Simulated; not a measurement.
# F9As2, r2SCAN: a self-consistent calculation at fixed positions

Program: an electronic-structure code (development build), plane waves with its own PAW datasets. The cell is a crystal's, with a point defect. It was generated, and needn't be a real material.

## Input

Lengths are in Å, energies in eV and positions fractional. Keys for the starting density, mixing and convergence are left out.

```yaml
crystal:
  lattice:
    - [2.870168, 4.968172, -0.005495]
    - [-2.87381, 4.970275, -0.019163]
    - [0.015191, -0.015822, 6.395546]
  atoms:
    - { symbol: F, position: [0.360389, 0.325568, 0.00627] }
    - { symbol: F, position: [0.64977, 0.683577, 0.485076] }
    - { symbol: F, position: [0.327158, 0.33413, 0.518549] }
    - { symbol: F, position: [0.65863, 0.663399, 0.03209] }
    - { symbol: F, position: [0.184892, 0.14584, 0.253448] }
    - { symbol: F, position: [0.807459, 0.334032, 0.735755] }
    - { symbol: F, position: [0.660231, 0.172442, 0.217534] }
    - { symbol: F, position: [0.172284, 0.67354, 0.244903] }
    - { symbol: F, position: [0.358042, 0.819695, 0.725898] }
    - { symbol: As, position: [0.350253, 0.319822, 0.253385] }
    - { symbol: As, position: [0.639478, 0.678401, 0.760367] }
kpoints:
  mp_grid: { grid: [4, 4, 3], shift: [0.0, 0.5, 0.0] }
magnetization:
  spin_polarized: false
scf:
  occupations: { method: methfessel_paxton, width: 0.078 }
  lower_state_search: "off"
hamiltonian:
  pseudopotentials: { kind: paw }
  xc: r2scan
basis:
  ecutwfc: 500
```

## Result

- Free energy: -17009.6615 eV per cell, -1546.3329 eV per atom (its zero depends on the PAW datasets)
- Energy extrapolated to zero smearing: -17009.6612 eV per cell
- Valence electrons: 93
- k-points at the start of the run: 24
- Spin: not polarised

Electrons near each atom are the smooth valence density's integral over a sphere (radii in Å: F 0.96, As 1.40). The spheres may overlap, only waves up to 11 Å⁻¹ are summed, and the values aren't ionic charges.

| Atom | Electrons |
|---|---|
| F 1 | 6.95 |
| F 2 | 6.76 |
| F 3 | 6.79 |
| F 4 | 6.74 |
| F 5 | 6.79 |
| F 6 | 6.77 |
| F 7 | 6.94 |
| F 8 | 6.74 |
| F 9 | 7.22 |
| As 10 | 18.50 |
| As 11 | 17.91 |

Long-wave Fourier components of the smooth valence density, as its integral over the cell times exp(-iG·r), in electrons:

| h k l | d, Å | Re | Im |
|---|---|---|---|
| 0 0 1 | 6.395 | 0.29 | -8.08 |
| 0 1 0 | 4.975 | -19.2 | -4.66 |
| 1 0 0 | 4.971 | -28.9 | -5.48 |
| 1 1 0 | 4.969 | -12.3 | -5.98 |
| 0 1 -1 | 3.939 | 22.7 | 2.72 |
| 1 1 -1 | 3.933 | -31.8 | -2.07 |
| 1 0 1 | 3.928 | -23.9 | -0.77 |
| 1 0 -1 | 3.922 | 21.3 | 6.11 |
| 1 1 1 | 3.915 | 33.9 | 6.29 |
| 0 1 1 | 3.914 | -23.2 | -4.66 |
| 0 0 2 | 3.198 | -25.3 | -6.16 |
| 1 -1 0 | 2.872 | 23.7 | -0.51 |
| 1 2 0 | 2.871 | 35.0 | -0.66 |
| 2 1 0 | 2.869 | 34.1 | 3.80 |

This state isn't known to be the ground state.
